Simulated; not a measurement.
# Br8Sn4, r2SCAN: a self-consistent calculation at fixed positions

Program: an electronic-structure code (development build), plane waves with its own PAW datasets. The cell is a known structure type with other elements put in, then strained and with its atoms displaced. It was generated, and needn't be a real material.

## Input

Lengths are in Å, energies in eV and positions fractional. Keys for the starting density, mixing and convergence are left out.

```yaml
crystal:
  lattice:
    - [8.076352, -0.002621, -0.002442]
    - [-0.003097, 9.526754, 0.004237]
    - [-0.001388, 0.002039, 4.588467]
  atoms:
    - { symbol: Br, position: [0.964757, 0.867999, 0.247414] }
    - { symbol: Br, position: [0.951679, 0.142085, 0.849878] }
    - { symbol: Br, position: [0.479721, 0.662476, 0.305932] }
    - { symbol: Br, position: [0.498566, 0.346199, 0.755103] }
    - { symbol: Br, position: [0.59589, 0.072078, 0.296457] }
    - { symbol: Br, position: [0.376628, 0.925564, 0.658368] }
    - { symbol: Br, position: [0.13715, 0.417636, 0.214675] }
    - { symbol: Br, position: [0.822804, 0.590744, 0.724138] }
    - { symbol: Sn, position: [0.238618, 0.062122, 0.292706] }
    - { symbol: Sn, position: [0.746953, 0.921112, 0.809301] }
    - { symbol: Sn, position: [0.708912, 0.440547, 0.272309] }
    - { symbol: Sn, position: [0.277026, 0.58996, 0.746212] }
kpoints:
  mp_grid: { grid: [3, 2, 4], shift: [0.5, 0.0, 0.5] }
magnetization:
  spin_polarized: false
scf:
  occupations: { method: fermi_dirac, width: 0.0158 }
  lower_state_search: "off"
hamiltonian:
  pseudopotentials: { kind: paw }
  xc: r2scan
basis:
  ecutwfc: 500
```

## Result

- Free energy: -46504.3383 eV per cell, -3875.3615 eV per atom (its zero depends on the PAW datasets)
- Energy extrapolated to zero smearing: -46504.3383 eV per cell
- Valence electrons: 112
- k-points at the start of the run: 12
- Spin: not polarised

Electrons near each atom are the smooth valence density's integral over a sphere (radii in Å: Br 1.40, Sn 1.40). The spheres may overlap, only waves up to 11 Å⁻¹ are summed, and the values aren't ionic charges.

| Atom | Electrons |
|---|---|
| Br 1 | 6.14 |
| Br 2 | 6.11 |
| Br 3 | 6.16 |
| Br 4 | 6.09 |
| Br 5 | 6.16 |
| Br 6 | 6.28 |
| Br 7 | 6.06 |
| Br 8 | 6.13 |
| Sn 9 | 12.07 |
| Sn 10 | 12.02 |
| Sn 11 | 11.97 |
| Sn 12 | 11.93 |

Long-wave Fourier components of the smooth valence density, as the integral over the cell of the density times exp(-iG·r), in electrons:

| h k l | d, Å | Re | Im |
|---|---|---|---|
| 0 1 0 | 9.527 | 2.24 | 3.64 |
| 1 0 0 | 8.076 | -7.70 | 2.27 |
| 1 -1 0 | 6.162 | 5.65 | 0.80 |
| 1 1 0 | 6.159 | 4.77 | -1.03 |
| 0 2 0 | 4.763 | 31.0 | -0.83 |
| 0 0 1 | 4.588 | -2.92 | -1.40 |
| 0 1 1 | 4.135 | -10.9 | -3.14 |
| 0 1 -1 | 4.133 | 13.1 | -0.27 |
| 1 -2 0 | 4.104 | 18.3 | 0.81 |
| 1 2 0 | 4.102 | -21.9 | 0.83 |
| 2 0 0 | 4.038 | -23.3 | 1.45 |
| 1 0 -1 | 3.991 | 9.19 | 6.80 |
| 1 0 1 | 3.989 | 4.60 | 4.34 |
| 2 -1 0 | 3.719 | 13.3 | 7.26 |

This state isn't known to be the ground state.
